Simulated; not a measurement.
# Pr2Cu4, PBEsol: a self-consistent calculation at fixed positions

Program: an electronic-structure code (development build), plane waves with its own PAW datasets. The cell is a known structure type with other elements put in, at an estimated volume. It was generated, and needn't be a real material.

## Input

Lengths are in Å, energies in eV and positions fractional. Keys for the starting density, mixing and convergence are left out.

```yaml
crystal:
  lattice:
    - [0.0, 3.743073, 3.743073]
    - [3.743073, 0.0, 3.743073]
    - [3.743073, 3.743073, 0.0]
  atoms:
    - { symbol: Pr, position: [0.0, 0.0, 0.0] }
    - { symbol: Pr, position: [0.25, 0.25, 0.25] }
    - { symbol: Cu, position: [0.625, 0.625, 0.625] }
    - { symbol: Cu, position: [0.125, 0.625, 0.625] }
    - { symbol: Cu, position: [0.625, 0.625, 0.125] }
    - { symbol: Cu, position: [0.625, 0.125, 0.625] }
kpoints:
  mp_grid: { grid: [4, 4, 4], shift: [0.0, 0.0, 0.0] }
magnetization:
  spin_polarized: false
scf:
  occupations: { method: gaussian, width: 0.0116 }
  lower_state_search: "off"
hamiltonian:
  pseudopotentials: { kind: paw }
  xc: pbesol
basis:
  ecutwfc: 420
```

## Result

- Free energy: -40037.4813 eV per cell, -6672.9135 eV per atom (its zero depends on the PAW datasets)
- Energy extrapolated to zero smearing: -40037.4797 eV per cell
- Valence electrons: 102
- k-points at the start of the run: 8
- Spin: not polarised

Electrons near each atom are the smooth valence density's integral over a sphere (radii in Å: Pr 1.40, Cu 1.40). The spheres may overlap, only waves up to 11 Å⁻¹ are summed, and the values aren't ionic charges.

| Atom | Electrons |
|---|---|
| Pr 1 | 10.72 |
| Pr 2 | 10.72 |
| Cu 3 | 18.57 |
| Cu 4 | 18.57 |
| Cu 5 | 18.57 |
| Cu 6 | 18.57 |

Long-wave Fourier components of the smooth valence density, as the integral over the cell of the density times exp(-iG·r), in electrons:

| h k l | d, Å | Re | Im |
|---|---|---|---|
| 0 0 1 | 4.322 | -15.1 | 15.1 |
| 0 1 0 | 4.322 | -15.1 | 15.1 |
| 1 0 0 | 4.322 | -15.1 | 15.1 |
| 1 1 1 | 4.322 | -15.1 | -15.1 |
| 0 1 -1 | 2.647 | 9.06 | 0.00 |
| 1 0 -1 | 2.647 | 9.06 | 0.00 |
| 1 1 2 | 2.647 | 9.06 | 0.00 |
| 1 -1 0 | 2.647 | 9.06 | 0.00 |
| 1 2 1 | 2.647 | 9.06 | 0.00 |
| 2 1 1 | 2.647 | 9.06 | 0.00 |
| 0 1 2 | 2.257 | 20.8 | 20.8 |
| 0 2 1 | 2.257 | 20.8 | 20.8 |
| 1 0 2 | 2.257 | 20.8 | 20.8 |
| 1 1 -1 | 2.257 | 20.8 | -20.8 |

This state isn't known to be the ground state. Spin polarisation was switched off, and a magnetic state may lie much lower.
